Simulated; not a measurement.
# PbTiO3, PBE0: a self-consistent calculation at fixed positions

Program: an electronic-structure code (development build), plane waves with its own PAW datasets. The cell matches entry 2107526 of the Crystallography Open Database, at 0.998 times its volume per atom.

## Input

Lengths are in Å, energies in eV and positions fractional. Keys for the starting density, mixing and convergence are left out.

```yaml
crystal:
  lattice:
    - [3.94132089, 0.0, 0.0]
    - [0.0, 3.94132089, 0.0]
    - [0.0, 0.0, 4.03786751]
  atoms:
    - { symbol: Pb, position: [0.0, 0.0, 0.0] }
    - { symbol: Ti, position: [0.5, 0.5, 0.525] }
    - { symbol: O, position: [0.5, 0.5, 0.072] }
    - { symbol: O, position: [0.5, 0.0, 0.572] }
    - { symbol: O, position: [0.0, 0.5, 0.572] }
kpoints:
  mp_grid: { grid: [2, 2, 2], shift: [0, 0, 0] }
magnetization:
  spin_polarized: true
scf:
  occupations: { method: methfessel_paxton, width: 0.0968 }
hamiltonian:
  pseudopotentials: { kind: paw }
  xc: pbe0
basis:
  ecutwfc: 420
```

## Result

The hybrid ran on the mesh above. Its free energy and density were then corrected to a 5×5×5 mesh, by adding the change that a PBE run showed between the two meshes.

- Free energy: -16112.3485 eV per cell, -3222.4697 eV per atom (its zero depends on the PAW datasets)
- Valence electrons: 44
- k-points at the start of the run: 6
- Spin: collinear, with every site's spin moment under 0.01 μB

Electrons near each atom are the smooth valence density's integral over a sphere (radii in Å: Pb 1.40, Ti 1.40, O 0.95). The spheres may overlap, only waves up to 11 Å⁻¹ are summed, and the values aren't ionic charges.

| Atom | Electrons |
|---|---|
| Pb 1 | 11.76 |
| Ti 2 | 11.81 |
| O 3 | 5.73 |
| O 4 | 5.74 |
| O 5 | 5.74 |

Long-wave Fourier components of the smooth valence density, as its integral over the cell times exp(-iG·r), in electrons:

| h k l | d, Å | Re | Im |
|---|---|---|---|
| 0 0 1 | 4.038 | -3.71 | 3.56 |
| 0 1 0 | 3.941 | -4.31 | 0.00 |
| 1 0 0 | 3.941 | -4.31 | 0.00 |
| 0 1 1 | 2.820 | 9.73 | 0.85 |
| 0 1 -1 | 2.820 | 9.73 | -0.85 |
| 1 0 1 | 2.820 | 9.73 | 0.85 |
| 1 0 -1 | 2.820 | 9.73 | -0.85 |
| 1 1 0 | 2.787 | 9.23 | 0.00 |
| 1 -1 0 | 2.787 | 9.23 | 0.00 |
| 1 1 1 | 2.294 | 9.65 | -3.92 |
| 1 1 -1 | 2.294 | 9.65 | 3.92 |
| 1 -1 1 | 2.294 | 9.65 | -3.92 |
| 1 -1 -1 | 2.294 | 9.65 | 3.92 |
| 0 0 2 | 2.019 | 14.6 | -8.80 |

This state isn't known to be the ground state. A hybrid can settle in a wrong state on a partly filled d or f shell, so these values are doubtful.
